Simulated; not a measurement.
# La2O2F2, r2SCAN: a self-consistent calculation at fixed positions

Program: an electronic-structure code (development build), plane waves with its own PAW datasets. The cell is a known structure type with other elements put in, at an estimated volume, with no exact symmetry. It was generated, and needn't be a real material.

## Input

Lengths are in Å, energies in eV and positions fractional. Keys for the starting density, mixing and convergence are left out.

```yaml
crystal:
  lattice:
    - [4.1736076, -0.08328848, 0.04565627]
    - [-2.15893387, 3.33373437, -0.05358936]
    - [-2.03491432, 1.07993126, 6.93222172]
  atoms:
    - { symbol: La, position: [0.238032, 0.694166, 0.737953] }
    - { symbol: La, position: [0.728031, 0.18457, 0.290095] }
    - { symbol: O, position: [0.460419, 0.724753, 0.113956] }
    - { symbol: O, position: [0.646133, 0.387113, 0.880084] }
    - { symbol: F, position: [0.083178, 0.800918, 0.350159] }
    - { symbol: F, position: [0.890479, 0.110668, 0.64465] }
kpoints:
  mp_grid: { grid: [5, 6, 3], shift: [0.0, 0.5, 0.5] }
magnetization:
  spin_polarized: false
scf:
  occupations: { method: fermi_dirac }
  lower_state_search: "off"
hamiltonian:
  pseudopotentials: { kind: paw }
  xc: r2scan
basis:
  ecutwfc: 500
```

## Result

- Free energy: -15295.0536 eV per cell, -2549.1756 eV per atom (its zero depends on the PAW datasets)
- Energy extrapolated to zero smearing: -15295.0535 eV per cell
- Valence electrons: 48
- k-points at the start of the run: 45
- Spin: not polarised

Electrons near each atom are the smooth valence density's integral over a sphere (radii in Å: La 1.40, O 0.95, F 0.96). The spheres may overlap, only waves up to 11 Å⁻¹ are summed, and the values aren't ionic charges.

| Atom | Electrons |
|---|---|
| La 1 | 8.29 |
| La 2 | 8.46 |
| O 3 | 5.66 |
| O 4 | 5.61 |
| F 5 | 6.84 |
| F 6 | 6.84 |

Long-wave Fourier components of the smooth valence density, as its integral over the cell times exp(-iG·r), in electrons:

| h k l | d, Å | Re | Im |
|---|---|---|---|
| 0 0 1 | 6.963 | -2.03 | 0.28 |
| 1 -1 -1 | 3.522 | 3.64 | -2.35 |
| 0 0 2 | 3.482 | -11.8 | 1.63 |
| 1 -1 0 | 3.425 | -10.4 | 2.68 |
| 1 0 0 | 3.416 | 1.43 | 3.56 |
| 1 0 -1 | 3.274 | -11.7 | -0.98 |
| 0 1 0 | 3.258 | 2.02 | 3.53 |
| 0 1 1 | 3.122 | -2.74 | -2.12 |
| 1 -1 -2 | 2.921 | -11.9 | 1.85 |
| 1 0 1 | 2.895 | -11.1 | 1.85 |
| 0 1 -1 | 2.805 | -11.7 | 3.51 |
| 1 -1 1 | 2.761 | -1.54 | 1.23 |
| 1 0 -2 | 2.653 | -1.81 | -1.17 |
| 0 1 2 | 2.563 | -0.84 | -4.59 |

This state isn't known to be the ground state.
